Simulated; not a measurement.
# Bi4Br4S4, PBE: a self-consistent calculation at fixed positions

Program: an electronic-structure code (development build), plane waves with its own PAW datasets. The cell is disordered. It was generated, and needn't be a real material.

## Input

Lengths are in Å, energies in eV and positions fractional. Keys for the starting density, mixing and convergence are left out.

```yaml
crystal:
  lattice:
    - [7.783453, 0.340812, -1.123301]
    - [0.471828, 5.994194, 0.027826]
    - [-0.364498, 0.022701, 7.507246]
  atoms:
    - { symbol: Bi, position: [0.483417, 0.23608, 0.747955] }
    - { symbol: Bi, position: [0.918076, 0.769938, 0.184488] }
    - { symbol: Bi, position: [0.242441, 0.734853, 0.561336] }
    - { symbol: Bi, position: [0.256445, 0.085465, 0.2045] }
    - { symbol: Br, position: [0.576365, 0.720108, 0.884513] }
    - { symbol: Br, position: [0.8553, 0.290901, 0.005362] }
    - { symbol: Br, position: [0.7302, 0.023417, 0.482878] }
    - { symbol: Br, position: [0.925046, 0.675835, 0.765025] }
    - { symbol: S, position: [0.273856, 0.54421, 0.984766] }
    - { symbol: S, position: [0.98362, 0.360709, 0.45449] }
    - { symbol: S, position: [0.540203, 0.666393, 0.261007] }
    - { symbol: S, position: [0.113889, 0.134304, 0.787992] }
kpoints:
  mp_grid: { grid: [3, 3, 3], shift: [0.5, 0.5, 0.5] }
magnetization:
  spin_polarized: false
scf:
  occupations: { method: fermi_dirac }
  lower_state_search: "off"
hamiltonian:
  pseudopotentials: { kind: paw }
  xc: pbe
basis:
  ecutwfc: 420
```

## Result

- Free energy: -64323.5180 eV per cell, -5360.2932 eV per atom (its zero depends on the PAW datasets)
- Energy extrapolated to zero smearing: -64323.3989 eV per cell
- Valence electrons: 112
- k-points at the start of the run: 14
- Spin: not polarised

Electrons near each atom are the smooth valence density's integral over a sphere (radii in Å: Bi 1.40, Br 1.40, S 1.32). The spheres may overlap, only waves up to 11 Å⁻¹ are summed, and the values aren't ionic charges.

| Atom | Electrons |
|---|---|
| Bi 1 | 12.51 |
| Bi 2 | 12.51 |
| Bi 3 | 12.57 |
| Bi 4 | 12.53 |
| Br 5 | 6.01 |
| Br 6 | 5.99 |
| Br 7 | 5.95 |
| Br 8 | 5.96 |
| S 9 | 4.94 |
| S 10 | 4.93 |
| S 11 | 4.93 |
| S 12 | 4.95 |

Long-wave Fourier components of the smooth valence density, as its integral over the cell times exp(-iG·r), in electrons:

| h k l | d, Å | Re | Im |
|---|---|---|---|
| 1 0 0 | 7.669 | 4.84 | -11.6 |
| 0 0 1 | 7.376 | 2.74 | 1.48 |
| 0 1 0 | 5.967 | 5.51 | 8.33 |
| 1 0 -1 | 5.914 | -0.64 | 18.0 |
| 1 1 0 | 5.018 | -3.11 | 4.51 |
| 1 0 1 | 4.869 | 1.49 | -6.90 |
| 0 1 1 | 4.702 | 6.11 | -11.7 |
| 0 1 -1 | 4.578 | -12.5 | 3.70 |
| 1 -1 0 | 4.451 | 1.82 | -12.4 |
| 1 1 -1 | 4.363 | 3.42 | -11.3 |
| 1 -1 -1 | 4.055 | 16.0 | 4.62 |
| 1 1 1 | 3.964 | -17.9 | 1.18 |
| 2 0 0 | 3.834 | -1.48 | 9.47 |
| 2 0 -1 | 3.706 | -1.19 | -3.96 |

This state isn't known to be the ground state.
